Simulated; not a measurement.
# CsICl2, PBE: a self-consistent calculation at fixed positions

Program: an electronic-structure code (development build), plane waves with its own PAW datasets. The cell is disordered. It was generated, and needn't be a real material.

## Input

Lengths are in Å, energies in eV and positions fractional. Keys for the starting density, mixing and convergence are left out.

```yaml
crystal:
  lattice:
    - [3.219418, -0.525164, -3.181016]
    - [-0.081937, 4.174492, 0.735874]
    - [1.445703, -0.449251, 3.728243]
  atoms:
    - { symbol: Cs, position: [0.379244, 0.727151, 0.205018] }
    - { symbol: I, position: [0.917261, 0.12054, 0.816311] }
    - { symbol: Cl, position: [0.715676, 0.519305, 0.860807] }
    - { symbol: Cl, position: [0.330164, 0.153162, 0.663154] }
kpoints:
  mp_grid: { grid: [5, 5, 5], shift: [0.5, 0.5, 0.5] }
magnetization:
  spin_polarized: false
scf:
  occupations: { method: methfessel_paxton, width: 0.0517 }
  lower_state_search: "off"
hamiltonian:
  pseudopotentials: { kind: paw }
  xc: pbe
basis:
  ecutwfc: 420
```

## Result

- Free energy: -15330.1965 eV per cell, -3832.5491 eV per atom (its zero depends on the PAW datasets)
- Energy extrapolated to zero smearing: -15330.1966 eV per cell
- Valence electrons: 40
- k-points at the start of the run: 63
- Spin: not polarised

Electrons near each atom are the smooth valence density's integral over a sphere (radii in Å: Cs 1.40, I 1.40, Cl 1.28). The spheres may overlap, only waves up to 11 Å⁻¹ are summed, and the values aren't ionic charges.

| Atom | Electrons |
|---|---|
| Cs 1 | 7.12 |
| I 2 | 15.92 |
| Cl 3 | 7.13 |
| Cl 4 | 7.08 |

Long-wave Fourier components of the smooth valence density, as its integral over the cell times exp(-iG·r), in electrons:

| h k l | d, Å | Re | Im |
|---|---|---|---|
| 0 1 0 | 4.100 | 6.42 | -7.06 |
| 1 0 0 | 4.080 | 4.03 | 3.32 |
| 0 0 1 | 3.716 | 6.54 | 13.9 |
| 1 0 -1 | 3.489 | 11.5 | -3.32 |
| 1 -1 0 | 3.341 | 4.19 | 6.24 |
| 1 -1 -1 | 2.898 | 2.13 | -2.27 |
| 0 1 -1 | 2.834 | -10.8 | -6.14 |
| 0 1 1 | 2.679 | 9.42 | 5.18 |
| 1 1 0 | 2.586 | 7.56 | -6.47 |
| 1 1 -1 | 2.468 | 2.14 | -6.68 |
| 1 0 1 | 2.339 | -1.80 | 9.64 |
| 1 -1 1 | 2.209 | -1.98 | 6.53 |
| 2 0 -1 | 2.171 | 6.50 | 0.34 |
| 2 -1 -1 | 2.137 | 8.89 | 6.08 |

This state isn't known to be the ground state.
